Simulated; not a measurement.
# Cs2InAgCl6, PBE: a self-consistent calculation at fixed positions

Program: an electronic-structure code (development build), plane waves with its own PAW datasets. The cell matches entry 1546186 of the Crystallography Open Database, at 0.990 times its volume per atom.

## Input

Lengths are in Å, energies in eV and positions fractional. Keys for the starting density, mixing and convergence are left out.

```yaml
crystal:
  lattice:
    - [0.0, 5.216843, 5.216843]
    - [5.216843, 0.0, 5.216843]
    - [5.216843, 5.216843, 0.0]
  atoms:
    - { symbol: Cs, position: [0.25, 0.25, 0.25] }
    - { symbol: Cs, position: [0.75, 0.75, 0.75] }
    - { symbol: In, position: [0.0, 0.0, 0.0] }
    - { symbol: Ag, position: [0.5, 0.5, 0.5] }
    - { symbol: Cl, position: [0.76021, 0.23979, 0.23979] }
    - { symbol: Cl, position: [0.23979, 0.76021, 0.23979] }
    - { symbol: Cl, position: [0.23979, 0.76021, 0.76021] }
    - { symbol: Cl, position: [0.76021, 0.23979, 0.76021] }
    - { symbol: Cl, position: [0.23979, 0.23979, 0.76021] }
    - { symbol: Cl, position: [0.76021, 0.76021, 0.23979] }
kpoints:
  mp_grid: { grid: [3, 3, 3], shift: [0.0, 0.0, 0.0] }
magnetization:
  spin_polarized: false
scf:
  occupations: { method: fermi_dirac, width: 0.031 }
  lower_state_search: "off"
hamiltonian:
  pseudopotentials: { kind: paw }
  xc: pbe
basis:
  ecutwfc: 420
```

## Result

- Free energy: -31020.6994 eV per cell, -3102.0699 eV per atom (its zero depends on the PAW datasets)
- Energy extrapolated to zero smearing: -31020.6994 eV per cell
- Valence electrons: 92
- k-points at the start of the run: 4
- Spin: not polarised

Electrons near each atom are the smooth valence density's integral over a sphere (radii in Å: Cs 1.40, In 1.40, Ag 1.40, Cl 1.28). The spheres may overlap, only waves up to 11 Å⁻¹ are summed, and the values aren't ionic charges.

| Atom | Electrons |
|---|---|
| Cs 1 | 6.68 |
| Cs 2 | 6.68 |
| In 3 | 11.45 |
| Ag 4 | 17.86 |
| Cl 5 | 6.24 |
| Cl 6 | 6.24 |
| Cl 7 | 6.24 |
| Cl 8 | 6.24 |
| Cl 9 | 6.24 |
| Cl 10 | 6.24 |

Long-wave Fourier components of the smooth valence density, as its integral over the cell times exp(-iG·r), in electrons:

| h k l | d, Å | Re | Im |
|---|---|---|---|
| 0 0 1 | 6.024 | -3.70 | 0.00 |
| 0 1 0 | 6.024 | -3.70 | 0.00 |
| 1 0 0 | 6.024 | -3.70 | 0.00 |
| 1 1 1 | 6.024 | -3.70 | 0.00 |
| 0 1 1 | 5.217 | 26.0 | 0.00 |
| 1 0 1 | 5.217 | 26.0 | 0.00 |
| 1 1 0 | 5.217 | 26.0 | 0.00 |
| 0 1 -1 | 3.689 | 22.5 | 0.00 |
| 1 0 -1 | 3.689 | 22.5 | 0.00 |
| 1 1 2 | 3.689 | 22.5 | 0.00 |
| 1 2 1 | 3.689 | 22.5 | 0.00 |
| 1 -1 0 | 3.689 | 22.5 | 0.00 |
| 2 1 1 | 3.689 | 22.5 | 0.00 |
| 0 1 2 | 3.146 | -5.79 | 0.00 |

This state isn't known to be the ground state.
